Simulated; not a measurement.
# YbS2Rb, revPBE0: a self-consistent calculation at fixed positions

Program: an electronic-structure code (development build), plane waves with its own PAW datasets. The cell is a known structure type with other elements put in, at an estimated volume. It was generated, and needn't be a real material.

## Input

Lengths are in Å, energies in eV and positions fractional. Keys for the starting density, mixing and convergence are left out.

```yaml
crystal:
  lattice:
    - [1.980814, 3.430863, 0.0]
    - [-1.980814, 3.430863, 0.0]
    - [0.0, -2.287242, 7.556644]
  atoms:
    - { symbol: Yb, position: [0.5, 0.5, 0.5], spin: 1.0 }
    - { symbol: S, position: [0.2303, 0.2303, 0.6909] }
    - { symbol: S, position: [0.7697, 0.7697, 0.3091] }
    - { symbol: Rb, position: [0.0, 0.0, 0.0] }
kpoints:
  mp_grid: { grid: [5, 5, 3], shift: [0, 0, 0] }
magnetization:
  spin_polarized: true
scf:
  occupations: { method: fermi_dirac }
hamiltonian:
  pseudopotentials: { kind: paw }
  xc: revpbe0
basis:
  ecutwfc: 420
```

## Result

- Free energy: -18887.8603 eV per cell, -4721.9651 eV per atom (its zero depends on the PAW datasets)
- Energy extrapolated to zero smearing: -18887.8603 eV per cell
- Valence electrons: 45
- k-points at the start of the run: 24
- Spin: collinear
- Total spin moment of the cell: about 1.0 μB

Electrons near each atom are the smooth valence density's integral over a sphere (radii in Å: Yb 1.40, S 1.32, Rb 1.40). The spheres may overlap, only waves up to 11 Å⁻¹ are summed, and the values aren't ionic charges. The spin moments are the program's own, from other spheres that don't overlap.

| Atom | Electrons | Spin moment, μB |
|---|---|---|
| Yb 1 | 21.82 | 0.97 |
| S 2 | 5.47 | 0.01 |
| S 3 | 5.47 | 0.01 |
| Rb 4 | 7.50 | 0.00 |

Long-wave Fourier components of the smooth valence density, as the integral over the cell of the density times exp(-iG·r), in electrons:

| h k l | d, Å | Re | Im |
|---|---|---|---|
| 0 0 1 | 7.557 | -18.4 | 0.00 |
| 0 0 2 | 3.778 | 18.0 | 0.00 |
| 1 1 -1 | 3.392 | -11.7 | 0.00 |
| 0 1 0 | 3.392 | -11.7 | 0.00 |
| 1 0 0 | 3.392 | -11.7 | 0.00 |
| 1 1 0 | 3.284 | 15.6 | 0.00 |
| 0 1 -1 | 3.284 | 15.6 | 0.00 |
| 1 0 -1 | 3.284 | 15.6 | 0.00 |
| 1 1 -2 | 2.935 | 24.7 | 0.00 |
| 0 1 1 | 2.935 | 24.7 | 0.00 |
| 1 0 1 | 2.935 | 24.7 | 0.00 |
| 0 1 -2 | 2.736 | -9.02 | 0.00 |
| 1 1 1 | 2.736 | -9.02 | 0.00 |
| 1 0 -2 | 2.736 | -9.02 | 0.00 |

This state isn't known to be the ground state.
